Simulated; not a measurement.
# ZrCs2Cl6, r2SCAN: a self-consistent calculation at fixed positions

Program: an electronic-structure code (development build), plane waves with its own PAW datasets. The cell is a slab in vacuum. It was generated, and needn't be a real material.

## Input

Lengths are in Å, energies in eV and positions fractional. Keys for the starting density, mixing and convergence are left out.

```yaml
crystal:
  lattice:
    - [7.383111, 0.0, 0.0]
    - [-3.918526, -6.511278, 0.0]
    - [0.0, 0.0, 13.188177]
  atoms:
    - { symbol: Zr, position: [0.124963, 0.824263, 0.224501] }
    - { symbol: Cs, position: [0.429382, 0.475922, 0.350019] }
    - { symbol: Cs, position: [0.814511, 0.166705, 0.119909] }
    - { symbol: Cl, position: [0.307153, 0.169372, 0.106245] }
    - { symbol: Cl, position: [0.453883, 0.011523, 0.342711] }
    - { symbol: Cl, position: [0.972137, 0.502101, 0.328184] }
    - { symbol: Cl, position: [0.846377, 0.666491, 0.124681] }
    - { symbol: Cl, position: [0.029112, 0.991746, 0.322558] }
    - { symbol: Cl, position: [0.290881, 0.651088, 0.109275] }
kpoints:
  mp_grid: { grid: [3, 3, 1], shift: [0.5, 0.0, 0.0] }
magnetization:
  spin_polarized: false
scf:
  occupations: { method: cold, width: 0.1458 }
  lower_state_search: "off"
hamiltonian:
  pseudopotentials: { kind: paw }
  xc: r2scan
basis:
  ecutwfc: 500
```

## Result

- Free energy: -22086.9045 eV per cell, -2454.1005 eV per atom (its zero depends on the PAW datasets)
- Energy extrapolated to zero smearing: -22086.9045 eV per cell
- Valence electrons: 72
- k-points at the start of the run: 5
- Spin: not polarised

Electrons near each atom are the smooth valence density's integral over a sphere (radii in Å: Zr 1.40, Cs 1.40, Cl 1.28). The spheres may overlap, only waves up to 11 Å⁻¹ are summed, and the values aren't ionic charges.

| Atom | Electrons |
|---|---|
| Zr 1 | 10.18 |
| Cs 2 | 6.67 |
| Cs 3 | 6.67 |
| Cl 4 | 6.20 |
| Cl 5 | 6.24 |
| Cl 6 | 6.25 |
| Cl 7 | 6.36 |
| Cl 8 | 6.41 |
| Cl 9 | 6.21 |

Long-wave Fourier components of the smooth valence density, as its integral over the cell times exp(-iG·r), in electrons:

| h k l | d, Å | Re | Im |
|---|---|---|---|
| 0 0 1 | 13.188 | 8.57 | -54.8 |
| 0 0 2 | 6.594 | -18.0 | -5.99 |
| 1 -1 0 | 6.518 | -3.99 | -12.2 |
| 0 1 0 | 6.511 | 3.58 | 6.72 |
| 1 0 0 | 6.326 | 9.22 | -12.2 |
| 1 -1 1 | 5.843 | -12.9 | 3.28 |
| 1 -1 -1 | 5.843 | 9.88 | -3.78 |
| 0 1 1 | 5.838 | 8.14 | -2.55 |
| 0 1 -1 | 5.838 | -6.00 | 4.96 |
| 1 0 1 | 5.704 | -6.26 | -9.02 |
| 1 0 -1 | 5.704 | 13.4 | 9.34 |
| 1 -1 2 | 4.636 | 1.74 | 10.9 |
| 1 -1 -2 | 4.636 | 3.22 | 7.39 |
| 0 1 2 | 4.633 | -1.31 | -8.45 |

This state isn't known to be the ground state.
